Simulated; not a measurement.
# Sn3Rh3Er3, PBE: a self-consistent calculation at fixed positions

Program: an electronic-structure code (development build), plane waves with its own PAW datasets. The cell is strained, with displaced atoms. It was generated, and needn't be a real material.

## Input

Lengths are in Å, energies in eV and positions fractional. Keys for the starting density, mixing and convergence are left out.

```yaml
crystal:
  lattice:
    - [7.552201, -0.015521, -0.099712]
    - [-3.789542, 6.653122, -0.000966]
    - [-0.049262, -0.028993, 3.743989]
  atoms:
    - { symbol: Sn, position: [0.2654, 0.039064, 0.510643] }
    - { symbol: Sn, position: [0.731212, 0.710313, 0.499667] }
    - { symbol: Sn, position: [0.987174, 0.248442, 0.546752] }
    - { symbol: Rh, position: [0.684549, 0.335483, 0.521135] }
    - { symbol: Rh, position: [0.291559, 0.643678, 0.501652] }
    - { symbol: Er, position: [0.588063, 0.023533, 0.010841] }
    - { symbol: Er, position: [0.39325, 0.396857, 0.962837] }
    - { symbol: Er, position: [0.997427, 0.594334, 0.007916] }
    - { symbol: Rh, position: [0.990393, 0.990084, 0.016214] }
kpoints:
  mp_grid: { grid: [3, 3, 5], shift: [0.0, 0.0, 0.0] }
magnetization:
  spin_polarized: false
scf:
  occupations: { method: fermi_dirac, width: 0.0493 }
  lower_state_search: "off"
hamiltonian:
  pseudopotentials: { kind: paw }
  xc: pbe
basis:
  ecutwfc: 420
```

## Result

- Free energy: -73544.8950 eV per cell, -8171.6550 eV per atom (its zero depends on the PAW datasets)
- Energy extrapolated to zero smearing: -73544.5859 eV per cell
- Valence electrons: 159
- k-points at the start of the run: 23
- Spin: not polarised

Electrons near each atom are the smooth valence density's integral over a sphere (radii in Å: Sn 1.40, Rh 1.40, Er 1.40). The spheres may overlap, only waves up to 11 Å⁻¹ are summed, and the values aren't ionic charges.

| Atom | Electrons |
|---|---|
| Sn 1 | 12.43 |
| Sn 2 | 12.35 |
| Sn 3 | 12.45 |
| Rh 4 | 16.39 |
| Rh 5 | 16.22 |
| Er 6 | 20.06 |
| Er 7 | 20.11 |
| Er 8 | 20.15 |
| Rh 9 | 16.40 |

Long-wave Fourier components of the smooth valence density, as its integral over the cell times exp(-iG·r), in electrons:

| h k l | d, Å | Re | Im |
|---|---|---|---|
| 0 1 0 | 6.645 | -5.73 | -7.37 |
| 1 -1 0 | 6.577 | -4.36 | -4.77 |
| 1 0 0 | 6.552 | 2.25 | -0.48 |
| 1 -2 0 | 3.828 | 4.91 | 8.58 |
| 1 1 0 | 3.813 | 2.88 | 18.5 |
| 2 -1 0 | 3.775 | 9.05 | -12.3 |
| 0 0 1 | 3.743 | 7.91 | 5.84 |
| 0 2 0 | 3.322 | 19.3 | -12.2 |
| 1 0 -1 | 3.293 | 1.19 | 1.71 |
| 2 -2 0 | 3.288 | 27.3 | -2.28 |
| 0 1 -1 | 3.283 | 2.17 | 5.49 |
| 2 0 0 | 3.276 | 10.8 | 1.45 |
| 1 -1 -1 | 3.275 | 4.88 | -3.85 |
| 0 1 1 | 3.240 | 14.9 | -3.85 |

This state isn't known to be the ground state.
